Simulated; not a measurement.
# Ba2MnTeO6, a composed functional +U: a self-consistent calculation at fixed positions

Program: an electronic-structure code (development build), plane waves with its own PAW datasets. The cell is a slab in vacuum. It was generated, and needn't be a real material.

## Input

Lengths are in Å, energies in eV and positions fractional. Keys for the starting density, mixing and convergence are left out.

```yaml
crystal:
  lattice:
    - [5.777409, 0.0, 0.0]
    - [2.964567, -5.056656, 0.0]
    - [0.0, 0.0, 15.965708]
  atoms:
    - { symbol: Ba, position: [0.443456, 0.471491, 0.192855] }
    - { symbol: Ba, position: [0.725527, 0.830664, 0.040503] }
    - { symbol: Mn, position: [0.125354, 0.096624, 0.126932] }
    - { symbol: Te, position: [0.728736, 0.864687, 0.270706] }
    - { symbol: O, position: [0.477939, 0.962181, 0.188942] }
    - { symbol: O, position: [0.936483, 0.492982, 0.182609] }
    - { symbol: O, position: [0.733658, 0.334888, 0.042685] }
    - { symbol: O, position: [0.27007, 0.795887, 0.039449] }
    - { symbol: O, position: [0.277144, 0.269133, 0.037108] }
    - { symbol: O, position: [0.924362, 0.970848, 0.189802] }
kpoints:
  mp_grid: { grid: [4, 4, 1], shift: [0.5, 0.0, 0.0] }
magnetization:
  spin_polarized: false
scf:
  occupations: { method: fermi_dirac }
  lower_state_search: "off"
hamiltonian:
  pseudopotentials: { kind: paw }
  xc: { exchange: { pbe: 0.12, b88: 0.88 }, correlation: lda }
  hubbard:
    projectors: all-electron-ortho-atomic
    sites: [{ species: Mn, l: d, u_eff: 5.46 }]
basis:
  ecutwfc: 420
```

## Result

- Free energy: -26509.4912 eV per cell, -2650.9491 eV per atom (its zero depends on the PAW datasets)
- Energy extrapolated to zero smearing: -26509.3618 eV per cell
- Valence electrons: 87
- k-points at the start of the run: 8
- Spin: not polarised

Electrons near each atom are the smooth valence density's integral over a sphere (radii in Å: Ba 1.40, Mn 1.40, Te 1.40, O 0.95). The spheres may overlap, only waves up to 11 Å⁻¹ are summed, and the values aren't ionic charges.

| Atom | Electrons |
|---|---|
| Ba 1 | 7.38 |
| Ba 2 | 7.38 |
| Mn 3 | 14.45 |
| Te 4 | 14.48 |
| O 5 | 5.83 |
| O 6 | 5.55 |
| O 7 | 5.37 |
| O 8 | 5.44 |
| O 9 | 5.41 |
| O 10 | 5.71 |

Eigenvalues of the Hubbard occupation matrices (for one spin):

- Mn 3 3d: 0.13 0.17 0.39 0.98 0.98

Long-wave Fourier components of the smooth valence density, as the integral over the cell of the density times exp(-iG·r), in electrons:

| h k l | d, Å | Re | Im |
|---|---|---|---|
| 0 0 1 | 15.966 | 45.3 | -58.2 |
| 0 0 2 | 7.983 | -10.1 | -40.7 |
| 0 0 3 | 5.322 | -8.70 | -3.35 |
| 0 1 0 | 5.057 | 18.9 | 3.65 |
| 1 1 0 | 5.049 | -9.78 | -4.02 |
| 1 0 0 | 4.984 | 2.70 | 6.08 |
| 0 1 1 | 4.821 | 11.8 | -20.3 |
| 0 1 -1 | 4.821 | 1.61 | 9.55 |
| 1 1 1 | 4.814 | 1.27 | -0.52 |
| 1 1 -1 | 4.814 | 1.63 | -18.8 |
| 1 0 1 | 4.758 | 11.1 | -9.18 |
| 1 0 -1 | 4.758 | -4.73 | -3.84 |
| 0 1 2 | 4.272 | -14.9 | -16.7 |
| 0 1 -2 | 4.272 | 1.48 | -1.09 |

This state isn't known to be the ground state. Spin polarisation was switched off, and a magnetic state may lie much lower.
